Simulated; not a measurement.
# NiMn3N, r2SCAN with spin-orbit coupling: a self-consistent calculation at fixed positions

Program: an electronic-structure code (development build), plane waves with its own PAW datasets. The cell is strained, with displaced atoms. It was generated, and needn't be a real material.

## Input

Lengths are in Å, energies in eV and positions fractional. Keys for the starting density, mixing and convergence are left out.

```yaml
crystal:
  lattice:
    - [3.818172, -0.085823, -0.065242]
    - [-0.085823, 3.931111, -0.007823]
    - [-0.065242, -0.007823, 3.929493]
  atoms:
    - { symbol: Ni, position: [0.99693, 0.015893, 0.998098], spin: 2, spin_axis: [-0.0166, -0.00199, 0.99986] }
    - { symbol: Mn, position: [0.99415, 0.500857, 0.511412], spin: -4.5, spin_axis: [-0.0166, -0.00199, 0.99986] }
    - { symbol: Mn, position: [0.509309, 0.982046, 0.516792], spin: 4.5, spin_axis: [-0.0166, -0.00199, 0.99986] }
    - { symbol: Mn, position: [0.508645, 0.502651, 0.003533], spin: -4.5, spin_axis: [-0.0166, -0.00199, 0.99986] }
    - { symbol: "N", position: [0.502311, 0.502271, 0.531401] }
kpoints:
  mp_grid: { grid: [5, 5, 5], shift: [0.5, 0.0, 0.0] }
magnetization:
  noncollinear: true
  spin_orbit: true
scf:
  occupations: { method: cold, width: 0.0137 }
hamiltonian:
  pseudopotentials: { kind: paw_fr }
  xc: r2scan
basis:
  ecutwfc: 500
```

## Result

- Free energy: -17938.6093 eV per cell, -3587.7219 eV per atom (its zero depends on the PAW datasets)
- Energy extrapolated to zero smearing: -17938.6093 eV per cell
- Valence electrons: 68
- k-points at the start of the run: 125
- Spin: spinor wavefunctions
- Total spin moment of the cell: about (0.1, 0.0, -3.7) μB

Electrons near each atom are the smooth valence density's integral over a sphere (radii in Å: Ni 1.38, Mn 1.40, N 1.02). The spheres may overlap, only waves up to 11 Å⁻¹ are summed, and the values aren't ionic charges. The spin moments are the program's own, under a smooth weight round each atom that overlaps its neighbours', so an atom can show some of a neighbour's spin and they needn't add up to the total.

| Atom | Electrons | Spin moment (x, y, z), μB |
|---|---|---|
| Ni 1 | 17.60 | 0.01, 0.00, -0.32 |
| Mn 2 | 14.96 | 0.05, 0.01, -3.21 |
| Mn 3 | 14.81 | -0.06, -0.01, 3.28 |
| Mn 4 | 14.87 | 0.05, 0.01, -3.27 |
| N 5 | 5.31 | 0.01, 0.00, -0.35 |

Long-wave Fourier components of the smooth valence density, as the integral over the cell of the density times exp(-iG·r), in electrons:

| h k l | d, Å | Re | Im |
|---|---|---|---|
| 0 1 0 | 3.928 | -0.81 | 0.15 |
| 0 0 1 | 3.928 | -0.43 | 2.82 |
| 1 0 0 | 3.814 | -0.51 | 2.12 |
| 1 -1 0 | 2.799 | 6.49 | 2.48 |
| 0 1 -1 | 2.785 | 6.51 | -2.42 |
| 1 0 -1 | 2.784 | 6.41 | 0.41 |
| 0 1 1 | 2.770 | 6.27 | -2.30 |
| 1 0 1 | 2.691 | 6.12 | -0.76 |
| 1 1 0 | 2.678 | 6.24 | -2.65 |
| 1 -1 -1 | 2.303 | 34.6 | 0.99 |
| 1 -1 1 | 2.257 | 33.7 | -1.03 |
| 1 1 -1 | 2.241 | 33.7 | 0.30 |
| 1 1 1 | 2.185 | 33.2 | -1.70 |
| 0 2 0 | 1.964 | 34.1 | -0.77 |

A later search on this cell and these settings reached a state 13 meV per atom lower, so the state above isn't the ground state.
